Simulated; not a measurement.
# B4C8N4, PBE: a self-consistent calculation at fixed positions

Program: an electronic-structure code (development build), plane waves with its own PAW datasets. The cell is a slab in vacuum. It was generated, and needn't be a real material.

## Input

Lengths are in Å, energies in eV and positions fractional. Keys for the starting density, mixing and convergence are left out.

```yaml
crystal:
  lattice:
    - [3.680076, 0.0, 0.0]
    - [-0.054227, -2.555058, 0.0]
    - [0.0, 0.0, 17.501851]
  atoms:
    - { symbol: B, position: [0.121754, 0.012567, 0.03535] }
    - { symbol: B, position: [0.108692, 0.982445, 0.186561] }
    - { symbol: B, position: [0.122796, 0.982039, 0.329031] }
    - { symbol: B, position: [0.104262, 0.925911, 0.468227] }
    - { symbol: C, position: [0.89858, 0.017924, 0.113134] }
    - { symbol: C, position: [0.877224, 0.934723, 0.259403] }
    - { symbol: C, position: [0.81709, 0.921901, 0.402987] }
    - { symbol: C, position: [0.849251, 0.888307, 0.554819] }
    - { symbol: C, position: [0.639048, 0.499856, 0.108362] }
    - { symbol: C, position: [0.585939, 0.43476, 0.251864] }
    - { symbol: C, position: [0.617009, 0.399909, 0.404396] }
    - { symbol: C, position: [0.628775, 0.435215, 0.546546] }
    - { symbol: "N", position: [0.365591, 0.483696, 0.03342] }
    - { symbol: "N", position: [0.375876, 0.475131, 0.178443] }
    - { symbol: "N", position: [0.360914, 0.480077, 0.339711] }
    - { symbol: "N", position: [0.378095, 0.439264, 0.476768] }
kpoints:
  mp_grid: { grid: [5, 7, 1], shift: [0.0, 0.0, 0.0] }
magnetization:
  spin_polarized: false
scf:
  occupations: { method: fermi_dirac, width: 0.0131 }
  lower_state_search: "off"
hamiltonian:
  pseudopotentials: { kind: paw }
  xc: pbe
basis:
  ecutwfc: 420
```

## Result

- Free energy: -4160.3550 eV per cell, -260.0222 eV per atom (its zero depends on the PAW datasets)
- Energy extrapolated to zero smearing: -4160.3542 eV per cell
- Valence electrons: 64
- k-points at the start of the run: 18
- Spin: not polarised

Electrons near each atom are the smooth valence density's integral over a sphere (radii in Å: B 1.15, C 1.06, N 1.02). The spheres may overlap, only waves up to 11 Å⁻¹ are summed, and the values aren't ionic charges.

| Atom | Electrons |
|---|---|
| B 1 | 3.61 |
| B 2 | 4.27 |
| B 3 | 4.21 |
| B 4 | 3.74 |
| C 5 | 4.57 |
| C 6 | 4.47 |
| C 7 | 4.78 |
| C 8 | 4.17 |
| C 9 | 4.24 |
| C 10 | 4.16 |
| C 11 | 4.84 |
| C 12 | 4.31 |
| N 13 | 5.13 |
| N 14 | 5.40 |
| N 15 | 5.37 |
| N 16 | 5.36 |

Long-wave Fourier components of the smooth valence density, as the integral over the cell of the density times exp(-iG·r), in electrons:

| h k l | d, Å | Re | Im |
|---|---|---|---|
| 0 0 1 | 17.502 | -9.01 | -31.7 |
| 0 0 2 | 8.751 | 7.95 | -4.12 |
| 0 0 3 | 5.834 | -5.15 | -6.01 |
| 0 0 4 | 4.375 | 1.86 | -4.77 |
| 1 0 0 | 3.679 | -5.78 | 0.08 |
| 1 0 1 | 3.600 | -0.37 | -1.94 |
| 1 0 -1 | 3.600 | 2.43 | -7.16 |
| 0 0 5 | 3.500 | 0.58 | 0.46 |
| 1 0 2 | 3.392 | -0.18 | -1.55 |
| 1 0 -2 | 3.392 | -3.82 | 0.38 |
| 1 0 3 | 3.112 | -2.13 | -1.46 |
| 1 0 -3 | 3.112 | 2.49 | -4.09 |
| 0 0 6 | 2.917 | 0.12 | -5.00 |
| 1 0 4 | 2.816 | 0.24 | -4.67 |

This state isn't known to be the ground state.
